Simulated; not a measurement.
# W2Al2B2, LDA with spin-orbit coupling: a self-consistent calculation at fixed positions

Program: an electronic-structure code (development build), plane waves with its own PAW datasets. The cell matches entry 4343329 of the Crystallography Open Database, at 0.976 times its volume per atom.

## Input

Lengths are in Å, energies in eV and positions fractional. Keys for the starting density, mixing and convergence are left out.

```yaml
crystal:
  lattice:
    - [3.175334, 0.0, 0.0]
    - [1.587667, -6.895908, 0.0]
    - [0.0, 0.0, -3.076551]
  atoms:
    - { symbol: W, position: [0.91002, 0.17996, 0.75], spin: 1, spin_axis: [0.0, 0.0, -1.0] }
    - { symbol: W, position: [0.08998, 0.82004, 0.25], spin: 1, spin_axis: [0.0, 0.0, -1.0] }
    - { symbol: Al, position: [0.30058, 0.39884, 0.25] }
    - { symbol: Al, position: [0.69942, 0.60116, 0.75] }
    - { symbol: B, position: [0.4645, 0.071, 0.25] }
    - { symbol: B, position: [0.5355, 0.929, 0.75] }
kpoints:
  mp_grid: { grid: [6, 3, 6], shift: [0.0, 0.5, 0.5] }
magnetization:
  noncollinear: true
  spin_orbit: true
scf:
  occupations: { method: fermi_dirac }
hamiltonian:
  pseudopotentials: { kind: paw_fr }
  xc: lda
basis:
  ecutwfc: 420
```

## Result

- Free energy: -21634.3114 eV per cell, -3605.7186 eV per atom (its zero depends on the PAW datasets)
- Energy extrapolated to zero smearing: -21634.2915 eV per cell
- Valence electrons: 40
- k-points at the start of the run: 30
- Spin: spinor wavefunctions, with every site's spin moment under 0.01 μB

Electrons near each atom are the smooth valence density's integral over a sphere (radii in Å: W 1.40, Al 1.40, B 1.15). The spheres may overlap, only waves up to 11 Å⁻¹ are summed, and the values aren't ionic charges.

| Atom | Electrons |
|---|---|
| W 1 | 12.90 |
| W 2 | 12.90 |
| Al 3 | 2.71 |
| Al 4 | 2.71 |
| B 5 | 3.41 |
| B 6 | 3.41 |

Long-wave Fourier components of the smooth valence density, as its integral over the cell times exp(-iG·r), in electrons:

| h k l | d, Å | Re | Im |
|---|---|---|---|
| 0 1 0 | 6.896 | 11.5 | 0.00 |
| 0 2 0 | 3.448 | -8.28 | 0.00 |
| 1 0 0 | 3.094 | 9.71 | 0.00 |
| 1 1 0 | 3.094 | 9.71 | 0.00 |
| 0 1 1 | 2.810 | 10.8 | 0.00 |
| 0 1 -1 | 2.810 | -10.8 | 0.00 |
| 1 -1 0 | 2.613 | -2.89 | 0.00 |
| 1 2 0 | 2.613 | -2.89 | 0.00 |
| 0 3 0 | 2.299 | -9.25 | 0.00 |
| 0 2 1 | 2.296 | 6.48 | 0.00 |
| 0 2 -1 | 2.296 | -6.48 | 0.00 |
| 1 0 1 | 2.182 | -5.20 | 0.00 |
| 1 0 -1 | 2.182 | 5.20 | 0.00 |
| 1 1 1 | 2.182 | 5.20 | 0.00 |

This state isn't known to be the ground state.
